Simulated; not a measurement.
# Mg2V4O8, PBEsol: a self-consistent calculation at fixed positions

Program: an electronic-structure code (development build), plane waves with its own PAW datasets. The cell is a known structure type with other elements put in, then strained and with its atoms displaced. It was generated, and needn't be a real material.

## Input

Lengths are in Å, energies in eV and positions fractional. Keys for the starting density, mixing and convergence are left out.

```yaml
crystal:
  lattice:
    - [0.046393, 4.236808, 4.231435]
    - [4.264558, 0.030337, 4.247491]
    - [4.253318, 4.241624, 0.041577]
  atoms:
    - { symbol: Mg, position: [0.13076, 0.13588, 0.137629] }
    - { symbol: Mg, position: [0.849204, 0.892612, 0.897715] }
    - { symbol: V, position: [0.488247, 0.496443, 0.502182] }
    - { symbol: V, position: [0.936149, 0.499385, 0.530266] }
    - { symbol: V, position: [0.485411, 0.500468, 0.963911] }
    - { symbol: V, position: [0.475701, 0.036635, 0.470134] }
    - { symbol: O, position: [0.303589, 0.237448, 0.245868] }
    - { symbol: O, position: [0.266005, 0.735021, 0.746367] }
    - { symbol: O, position: [0.237701, 0.239298, 0.719646] }
    - { symbol: O, position: [0.750718, 0.250027, 0.766047] }
    - { symbol: O, position: [0.694021, 0.253467, 0.304102] }
    - { symbol: O, position: [0.720942, 0.791445, 0.738454] }
    - { symbol: O, position: [0.257489, 0.722327, 0.260131] }
    - { symbol: O, position: [0.747167, 0.784103, 0.277137] }
kpoints:
  mp_grid: { grid: [4, 4, 4], shift: [0.0, 0.5, 0.0] }
magnetization:
  spin_polarized: false
scf:
  occupations: { method: fermi_dirac }
  lower_state_search: "off"
hamiltonian:
  pseudopotentials: { kind: paw }
  xc: pbesol
basis:
  ecutwfc: 420
```

## Result

- Free energy: -19861.8469 eV per cell, -1418.7034 eV per atom (its zero depends on the PAW datasets)
- Energy extrapolated to zero smearing: -19861.6924 eV per cell
- Valence electrons: 120
- k-points at the start of the run: 32
- Spin: not polarised

Electrons near each atom are the smooth valence density's integral over a sphere (radii in Å: Mg 1.40, V 1.40, O 0.95). The spheres may overlap, only waves up to 11 Å⁻¹ are summed, and the values aren't ionic charges.

| Atom | Electrons |
|---|---|
| Mg 1 | 9.55 |
| Mg 2 | 10.50 |
| V 3 | 12.69 |
| V 4 | 12.84 |
| V 5 | 13.01 |
| V 6 | 13.88 |
| O 7 | 5.89 |
| O 8 | 5.74 |
| O 9 | 5.70 |
| O 10 | 5.84 |
| O 11 | 5.75 |
| O 12 | 5.63 |
| O 13 | 5.65 |
| O 14 | 5.78 |

Long-wave Fourier components of the smooth valence density, as its integral over the cell times exp(-iG·r), in electrons:

| h k l | d, Å | Re | Im |
|---|---|---|---|
| 1 1 1 | 4.925 | 13.9 | 7.23 |
| 0 1 0 | 4.879 | -7.65 | -3.94 |
| 0 0 1 | 4.861 | -12.9 | 1.62 |
| 1 0 0 | 4.854 | -16.3 | 1.51 |
| 0 1 1 | 4.235 | 1.00 | -2.68 |
| 1 0 1 | 4.224 | -0.86 | 0.38 |
| 1 1 0 | 4.218 | -0.34 | 3.03 |
| 1 2 1 | 3.009 | -12.5 | -2.29 |
| 1 1 2 | 3.003 | -15.5 | 7.35 |
| 2 1 1 | 2.994 | -15.0 | 1.33 |
| 1 -1 0 | 2.978 | 14.7 | -1.62 |
| 0 1 -1 | 2.976 | 14.6 | 7.23 |
| 1 0 -1 | 2.969 | 16.1 | -3.89 |
| 1 2 2 | 2.569 | -13.8 | -2.32 |

This state isn't known to be the ground state.
